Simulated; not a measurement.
# Hg2In4Se8, a composed functional: a self-consistent calculation at fixed positions

Program: an electronic-structure code (development build), plane waves with its own PAW datasets. The cell is a known structure type with other elements put in, then strained and with its atoms displaced. It was generated, and needn't be a real material.

## Input

Lengths are in Å, energies in eV and positions fractional. Keys for the starting density, mixing and convergence are left out.

```yaml
crystal:
  lattice:
    - [-0.034373, 5.71015, 5.591284]
    - [5.939968, -0.080284, 5.637194]
    - [5.874486, 5.690578, -0.014802]
  atoms:
    - { symbol: Hg, position: [0.003367, 0.997229, 0.024339] }
    - { symbol: Hg, position: [0.251941, 0.256207, 0.249691] }
    - { symbol: In, position: [0.614011, 0.651475, 0.613329] }
    - { symbol: In, position: [0.116551, 0.606117, 0.641829] }
    - { symbol: In, position: [0.637826, 0.608538, 0.133538] }
    - { symbol: In, position: [0.632893, 0.123144, 0.632585] }
    - { symbol: Se, position: [0.371047, 0.391613, 0.387655] }
    - { symbol: Se, position: [0.401829, 0.845986, 0.860847] }
    - { symbol: Se, position: [0.384708, 0.367508, 0.83962] }
    - { symbol: Se, position: [0.874006, 0.398375, 0.86557] }
    - { symbol: Se, position: [0.837995, 0.404685, 0.380673] }
    - { symbol: Se, position: [0.855431, 0.847542, 0.879231] }
    - { symbol: Se, position: [0.377223, 0.858063, 0.375394] }
    - { symbol: Se, position: [0.867927, 0.870365, 0.409237] }
kpoints:
  mp_grid: { grid: [3, 3, 3], shift: [0.0, 0.5, 0.0] }
magnetization:
  spin_polarized: false
scf:
  occupations: { method: methfessel_paxton, width: 0.0777 }
  lower_state_search: "off"
hamiltonian:
  pseudopotentials: { kind: paw }
  xc:
    exchange: { pbe: { weight: 1.0, kappa: 1.263, mu: 0.1021 } }
    correlation: pbesol
basis:
  ecutwfc: 420
```

## Result

- Free energy: -92609.1620 eV per cell, -6614.9401 eV per atom (its zero depends on the PAW datasets)
- Energy extrapolated to zero smearing: -92609.1620 eV per cell
- Valence electrons: 220
- k-points at the start of the run: 14
- Spin: not polarised

Electrons near each atom are the smooth valence density's integral over a sphere (radii in Å: Hg 1.40, In 1.40, Se 1.40). The spheres may overlap, only waves up to 11 Å⁻¹ are summed, and the values aren't ionic charges.

| Atom | Electrons |
|---|---|
| Hg 1 | 18.54 |
| Hg 2 | 18.55 |
| In 3 | 11.36 |
| In 4 | 11.42 |
| In 5 | 11.42 |
| In 6 | 11.33 |
| Se 7 | 14.99 |
| Se 8 | 14.98 |
| Se 9 | 14.99 |
| Se 10 | 15.02 |
| Se 11 | 15.01 |
| Se 12 | 15.00 |
| Se 13 | 14.95 |
| Se 14 | 15.04 |

Long-wave Fourier components of the smooth valence density, as the integral over the cell of the density times exp(-iG·r), in electrons:

| h k l | d, Å | Re | Im |
|---|---|---|---|
| 0 1 0 | 6.722 | -8.03 | 6.92 |
| 1 0 0 | 6.649 | -4.01 | 4.75 |
| 0 0 1 | 6.624 | -4.95 | 2.42 |
| 1 1 1 | 6.599 | -6.05 | -9.72 |
| 0 1 1 | 5.924 | 0.07 | -2.04 |
| 1 0 1 | 5.740 | 2.48 | -2.13 |
| 1 1 0 | 5.621 | -5.88 | 0.18 |
| 1 -1 0 | 4.158 | 32.1 | 0.08 |
| 1 2 1 | 4.088 | 31.2 | 2.81 |
| 1 1 2 | 4.087 | 32.0 | -4.62 |
| 1 0 -1 | 4.067 | 31.9 | 3.08 |
| 0 1 -1 | 4.038 | 30.0 | 1.65 |
| 2 1 1 | 3.995 | 30.9 | -12.1 |
| 0 2 1 | 3.570 | 17.0 | 9.54 |

This state isn't known to be the ground state.
